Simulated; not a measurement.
# P2Eu2Au2, r2SCAN: a self-consistent calculation at fixed positions

Program: an electronic-structure code (development build), plane waves with its own PAW datasets. The cell is disordered. It was generated, and needn't be a real material.

## Input

Lengths are in Å, energies in eV and positions fractional. Keys for the starting density, mixing and convergence are left out.

```yaml
crystal:
  lattice:
    - [4.957959, 0.052149, 0.591957]
    - [-0.18885, 5.66697, 0.902868]
    - [-0.21945, -0.649652, 4.920678]
  atoms:
    - { symbol: P, position: [0.114079, 0.386119, 0.939625] }
    - { symbol: P, position: [0.105035, 0.905041, 0.320442] }
    - { symbol: Eu, position: [0.620558, 0.00192, 0.081266] }
    - { symbol: Eu, position: [0.396305, 0.488927, 0.405667] }
    - { symbol: Au, position: [0.876636, 0.220658, 0.564743] }
    - { symbol: Au, position: [0.13611, 0.815296, 0.814359] }
kpoints:
  mp_grid: { grid: [4, 3, 4], shift: [0.0, 0.0, 0.0] }
magnetization:
  spin_polarized: false
scf:
  occupations: { method: methfessel_paxton, width: 0.2657 }
hamiltonian:
  pseudopotentials: { kind: paw }
  xc: r2scan
basis:
  ecutwfc: 500
```

## Result

- Free energy: -45393.5876 eV per cell, -7565.5979 eV per atom (its zero depends on the PAW datasets)
- Energy extrapolated to zero smearing: -45393.5837 eV per cell
- Valence electrons: 82
- k-points at the start of the run: 26
- Spin: not polarised

Electrons near each atom are the smooth valence density's integral over a sphere (radii in Å: P 1.39, Eu 1.40, Au 1.40). The spheres may overlap, only waves up to 11 Å⁻¹ are summed, and the values aren't ionic charges.

| Atom | Electrons |
|---|---|
| P 1 | 4.47 |
| P 2 | 4.74 |
| Eu 3 | 14.79 |
| Eu 4 | 14.78 |
| Au 5 | 18.04 |
| Au 6 | 17.99 |

Long-wave Fourier components of the smooth valence density, as its integral over the cell times exp(-iG·r), in electrons:

| h k l | d, Å | Re | Im |
|---|---|---|---|
| 0 1 0 | 5.739 | 9.92 | -2.72 |
| 1 0 0 | 4.980 | 6.86 | -4.30 |
| 0 0 1 | 4.953 | -6.02 | 4.91 |
| 0 1 1 | 3.804 | 11.8 | 19.9 |
| 1 -1 0 | 3.772 | -12.3 | 13.1 |
| 1 1 0 | 3.751 | 24.9 | 11.7 |
| 0 1 -1 | 3.698 | 21.0 | 11.6 |
| 1 0 1 | 3.646 | 0.65 | 18.3 |
| 1 0 -1 | 3.392 | -8.59 | -20.1 |
| 1 1 1 | 3.101 | -13.2 | 19.7 |
| 1 -1 1 | 3.055 | 0.71 | -18.4 |
| 1 -1 -1 | 2.950 | -18.7 | -0.70 |
| 1 1 -1 | 2.890 | -24.0 | -3.05 |
| 0 2 0 | 2.870 | 1.13 | 8.42 |

This state isn't known to be the ground state.
